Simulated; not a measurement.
# Yb3OSn, a composed functional: a self-consistent calculation at fixed positions

Program: an electronic-structure code (development build), plane waves with its own PAW datasets. The cell is a crystal's, with a point defect. It was generated, and needn't be a real material.

## Input

Lengths are in Å, energies in eV and positions fractional. Keys for the starting density, mixing and convergence are left out.

```yaml
crystal:
  lattice:
    - [4.938658, -0.058986, -0.043896]
    - [-0.058986, 4.872244, 0.020985]
    - [-0.043896, 0.020985, 4.874403]
  atoms:
    - { symbol: Yb, position: [0.990048, 0.981004, 0.002916] }
    - { symbol: O, position: [0.501923, 0.51701, 0.484224] }
    - { symbol: Yb, position: [0.9969, 0.499701, 0.500977] }
    - { symbol: Yb, position: [0.502949, 0.997386, 0.504827] }
    - { symbol: Sn, position: [0.47943, 0.512815, 0.022364] }
kpoints:
  mp_grid: { grid: [4, 4, 4], shift: [0.5, 0.5, 0.0] }
magnetization:
  spin_polarized: false
scf:
  occupations: { method: gaussian, width: 0.0761 }
  lower_state_search: "off"
hamiltonian:
  pseudopotentials: { kind: paw }
  xc: { exchange: rpbe, correlation: none }
basis:
  ecutwfc: 420
```

## Result

- Free energy: -47604.6401 eV per cell, -9520.9280 eV per atom (its zero depends on the PAW datasets)
- Energy extrapolated to zero smearing: -47604.6347 eV per cell
- Valence electrons: 92
- k-points at the start of the run: 32
- Spin: not polarised

Electrons near each atom are the smooth valence density's integral over a sphere (radii in Å: Yb 1.40, O 0.95, Sn 1.40). The spheres may overlap, only waves up to 11 Å⁻¹ are summed, and the values aren't ionic charges.

| Atom | Electrons |
|---|---|
| Yb 1 | 22.08 |
| O 2 | 5.67 |
| Yb 3 | 22.08 |
| Yb 4 | 22.10 |
| Sn 5 | 12.30 |

Long-wave Fourier components of the smooth valence density, as its integral over the cell times exp(-iG·r), in electrons:

| h k l | d, Å | Re | Im |
|---|---|---|---|
| 1 0 0 | 4.937 | 3.85 | 0.67 |
| 0 0 1 | 4.874 | -14.6 | -1.71 |
| 0 1 0 | 4.871 | 3.72 | 4.19 |
| 1 -1 0 | 3.510 | -3.97 | 1.68 |
| 1 0 -1 | 3.500 | 13.6 | -1.79 |
| 0 1 1 | 3.460 | 13.4 | 3.90 |
| 1 0 1 | 3.438 | 13.2 | 0.17 |
| 0 1 -1 | 3.431 | 13.1 | 0.22 |
| 1 1 0 | 3.427 | -4.07 | 2.71 |
| 1 -1 -1 | 2.873 | 50.9 | 2.36 |
| 1 -1 1 | 2.823 | 50.8 | -2.32 |
| 1 1 -1 | 2.812 | 50.3 | 6.37 |
| 1 1 1 | 2.795 | 50.2 | 1.70 |
| 2 0 0 | 2.469 | 53.6 | 3.42 |

This state isn't known to be the ground state.
